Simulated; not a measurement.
# Cs4Cu2S8, PBE: a self-consistent calculation at fixed positions

Program: an electronic-structure code (development build), plane waves with its own PAW datasets. The cell is a known structure type with other elements put in, at an estimated volume. It was generated, and needn't be a real material.

## Input

Lengths are in Å, energies in eV and positions fractional. Keys for the starting density, mixing and convergence are left out.

```yaml
crystal:
  lattice:
    - [0.0, 5.921832, 5.921832]
    - [5.921832, 0.0, 5.921832]
    - [5.921832, 5.921832, 0.0]
  atoms:
    - { symbol: Cs, position: [0.625, 0.625, 0.625] }
    - { symbol: Cs, position: [0.125, 0.625, 0.625] }
    - { symbol: Cs, position: [0.625, 0.625, 0.125] }
    - { symbol: Cs, position: [0.625, 0.125, 0.625] }
    - { symbol: Cu, position: [0.0, 0.0, 0.0] }
    - { symbol: Cu, position: [0.25, 0.25, 0.25] }
    - { symbol: S, position: [0.375, 0.375, 0.375] }
    - { symbol: S, position: [0.375, 0.875, 0.875] }
    - { symbol: S, position: [0.375, 0.375, 0.875] }
    - { symbol: S, position: [0.875, 0.375, 0.875] }
    - { symbol: S, position: [0.875, 0.375, 0.375] }
    - { symbol: S, position: [0.875, 0.875, 0.875] }
    - { symbol: S, position: [0.375, 0.875, 0.375] }
    - { symbol: S, position: [0.875, 0.875, 0.375] }
kpoints:
  mp_grid: { grid: [3, 3, 3], shift: [0.0, 0.0, 0.0] }
magnetization:
  spin_polarized: false
scf:
  occupations: { method: fermi_dirac }
  lower_state_search: "off"
hamiltonian:
  pseudopotentials: { kind: paw }
  xc: pbe
basis:
  ecutwfc: 420
```

## Result

- Free energy: -43141.9726 eV per cell, -3081.5695 eV per atom (its zero depends on the PAW datasets)
- Energy extrapolated to zero smearing: -43141.5404 eV per cell
- Valence electrons: 122
- k-points at the start of the run: 4
- Spin: not polarised

Electrons near each atom are the smooth valence density's integral over a sphere (radii in Å: Cs 1.40, Cu 1.40, S 1.32). The spheres may overlap, only waves up to 11 Å⁻¹ are summed, and the values aren't ionic charges.

| Atom | Electrons |
|---|---|
| Cs 1 | 6.78 |
| Cs 2 | 6.78 |
| Cs 3 | 6.78 |
| Cs 4 | 6.78 |
| Cu 5 | 18.02 |
| Cu 6 | 18.02 |
| S 7 | 5.10 |
| S 8 | 5.10 |
| S 9 | 5.10 |
| S 10 | 5.10 |
| S 11 | 5.10 |
| S 12 | 5.10 |
| S 13 | 5.10 |
| S 14 | 5.10 |

Long-wave Fourier components of the smooth valence density, as its integral over the cell times exp(-iG·r), in electrons:

| h k l | d, Å | Re | Im |
|---|---|---|---|
| 1 1 1 | 6.838 | 7.90 | 7.90 |
| 0 0 1 | 6.838 | 7.90 | -7.90 |
| 0 1 0 | 6.838 | 7.90 | -7.90 |
| 1 0 0 | 6.838 | 7.90 | -7.90 |
| 0 1 -1 | 4.187 | 32.4 | 0.00 |
| 1 0 -1 | 4.187 | 32.4 | 0.00 |
| 1 1 2 | 4.187 | 32.4 | 0.00 |
| 1 2 1 | 4.187 | 32.4 | 0.00 |
| 1 -1 0 | 4.187 | 32.4 | 0.00 |
| 2 1 1 | 4.187 | 32.4 | 0.00 |
| 0 1 2 | 3.571 | 21.1 | 21.1 |
| 0 2 1 | 3.571 | 21.1 | 21.1 |
| 1 0 2 | 3.571 | 21.1 | 21.1 |
| 1 2 2 | 3.571 | 21.1 | -21.1 |

This state isn't known to be the ground state.
